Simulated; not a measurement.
# CdBr2, a composed functional: a self-consistent calculation at fixed positions

Program: an electronic-structure code (development build), plane waves with its own PAW datasets. The cell is a known structure type with other elements put in, at an estimated volume. It was generated, and needn't be a real material.

## Input

Lengths are in Å, energies in eV and positions fractional. Keys for the starting density, mixing and convergence are left out.

```yaml
crystal:
  lattice:
    - [1.244396, -3.826454, 0.0]
    - [0.0, 2.115569, -3.422668]
    - [6.505267, 0.0, 0.0]
  atoms:
    - { symbol: Cd, position: [0.0, 0.0, 0.0] }
    - { symbol: Br, position: [0.5, 0.75, 0.75] }
    - { symbol: Br, position: [0.5, 0.25, 0.25] }
kpoints:
  mp_grid: { grid: [4, 3, 2], shift: [0, 0, 0] }
magnetization:
  spin_polarized: false
scf:
  occupations: { method: fermi_dirac }
hamiltonian:
  pseudopotentials: { kind: paw }
  xc: { exchange: pbe, correlation: pbe, exx: { coeff: 0.272 } }
basis:
  ecutwfc: 420
```

## Result

The hybrid ran on the mesh above. Its free energy and density were then corrected to a 6×5×3 mesh, by adding the change that a PBE run showed between the two meshes.

- Free energy: -13830.8460 eV per cell, -4610.2820 eV per atom (its zero depends on the PAW datasets)
- Valence electrons: 34
- k-points at the start of the run: 14
- Spin: not polarised

Electrons near each atom are the smooth valence density's integral over a sphere (radii in Å: Cd 1.40, Br 1.40). The spheres may overlap, only waves up to 11 Å⁻¹ are summed, and the values aren't ionic charges.

| Atom | Electrons |
|---|---|
| Cd 1 | 18.56 |
| Br 2 | 6.11 |
| Br 3 | 6.11 |

Long-wave Fourier components of the smooth valence density, as its integral over the cell times exp(-iG·r), in electrons:

| h k l | d, Å | Re | Im |
|---|---|---|---|
| 0 0 1 | 6.076 | 17.7 | 0.00 |
| 0 1 0 | 3.423 | 14.5 | 0.00 |
| 1 0 1 | 3.423 | 14.5 | 0.00 |
| 1 -1 0 | 3.423 | 14.5 | 0.00 |
| 0 1 1 | 3.255 | 7.51 | 0.00 |
| 1 0 0 | 3.255 | 7.51 | 0.00 |
| 1 -1 1 | 3.255 | 7.51 | 0.00 |
| 0 0 2 | 3.038 | 7.75 | 0.00 |
| 0 1 -1 | 2.768 | 17.5 | 0.00 |
| 1 0 2 | 2.768 | 17.6 | 0.00 |
| 1 -1 -1 | 2.768 | 17.6 | 0.00 |
| 0 1 2 | 2.519 | 11.7 | 0.00 |
| 1 0 -1 | 2.519 | 11.7 | 0.00 |
| 1 -1 2 | 2.519 | 11.7 | 0.00 |

This state isn't known to be the ground state.
